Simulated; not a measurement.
# Hf2Si2Se2, r2SCAN: a self-consistent calculation at fixed positions

Program: an electronic-structure code (development build), plane waves with its own PAW datasets. The cell matches entry 1538433 of the Crystallography Open Database, at 1.025 times its volume per atom.

## Input

Lengths are in Å, energies in eV and positions fractional. Keys for the starting density, mixing and convergence are left out.

```yaml
crystal:
  lattice:
    - [3.660455, 0.0, 0.0]
    - [0.0, 3.660455, 0.0]
    - [0.0, 0.0, 8.389802]
  atoms:
    - { symbol: Hf, position: [0.0, 0.5, 0.259] }
    - { symbol: Hf, position: [0.5, 0.0, 0.741] }
    - { symbol: Si, position: [0.0, 0.0, 0.0] }
    - { symbol: Si, position: [0.5, 0.5, 0.0] }
    - { symbol: Se, position: [0.0, 0.5, 0.615] }
    - { symbol: Se, position: [0.5, 0.0, 0.385] }
kpoints:
  mp_grid: { grid: [5, 5, 2], shift: [0.0, 0.0, 0.0] }
magnetization:
  spin_polarized: false
scf:
  occupations: { method: fermi_dirac, width: 0.0115 }
  lower_state_search: "off"
hamiltonian:
  pseudopotentials: { kind: paw }
  xc: r2scan
basis:
  ecutwfc: 500
```

## Result

- Free energy: -43706.8663 eV per cell, -7284.4777 eV per atom (its zero depends on the PAW datasets)
- Energy extrapolated to zero smearing: -43706.8656 eV per cell
- Valence electrons: 92
- k-points at the start of the run: 12
- Spin: not polarised

Electrons near each atom are the smooth valence density's integral over a sphere (radii in Å: Hf 1.40, Si 1.40, Se 1.40). The spheres may overlap, only waves up to 11 Å⁻¹ are summed, and the values aren't ionic charges.

| Atom | Electrons |
|---|---|
| Hf 1 | 23.89 |
| Hf 2 | 23.89 |
| Si 3 | 3.49 |
| Si 4 | 3.49 |
| Se 5 | 15.23 |
| Se 6 | 15.23 |

Long-wave Fourier components of the smooth valence density, as its integral over the cell times exp(-iG·r), in electrons:

| h k l | d, Å | Re | Im |
|---|---|---|---|
| 0 0 1 | 8.390 | -18.5 | 0.00 |
| 0 0 2 | 4.195 | -33.6 | 0.00 |
| 0 1 1 | 3.355 | 0.00 | 21.6 |
| 0 1 -1 | 3.355 | 0.00 | -21.6 |
| 1 0 1 | 3.355 | 0.00 | -21.6 |
| 1 0 -1 | 3.355 | 0.00 | 21.6 |
| 0 0 3 | 2.797 | 18.7 | 0.00 |
| 0 1 2 | 2.758 | 0.00 | 16.9 |
| 0 1 -2 | 2.758 | 0.00 | -16.9 |
| 1 0 2 | 2.758 | 0.00 | -16.9 |
| 1 0 -2 | 2.758 | 0.00 | 16.9 |
| 1 1 0 | 2.588 | -49.6 | 0.00 |
| 1 -1 0 | 2.588 | -49.6 | 0.00 |
| 1 1 1 | 2.473 | 16.9 | 0.00 |

This state isn't known to be the ground state.
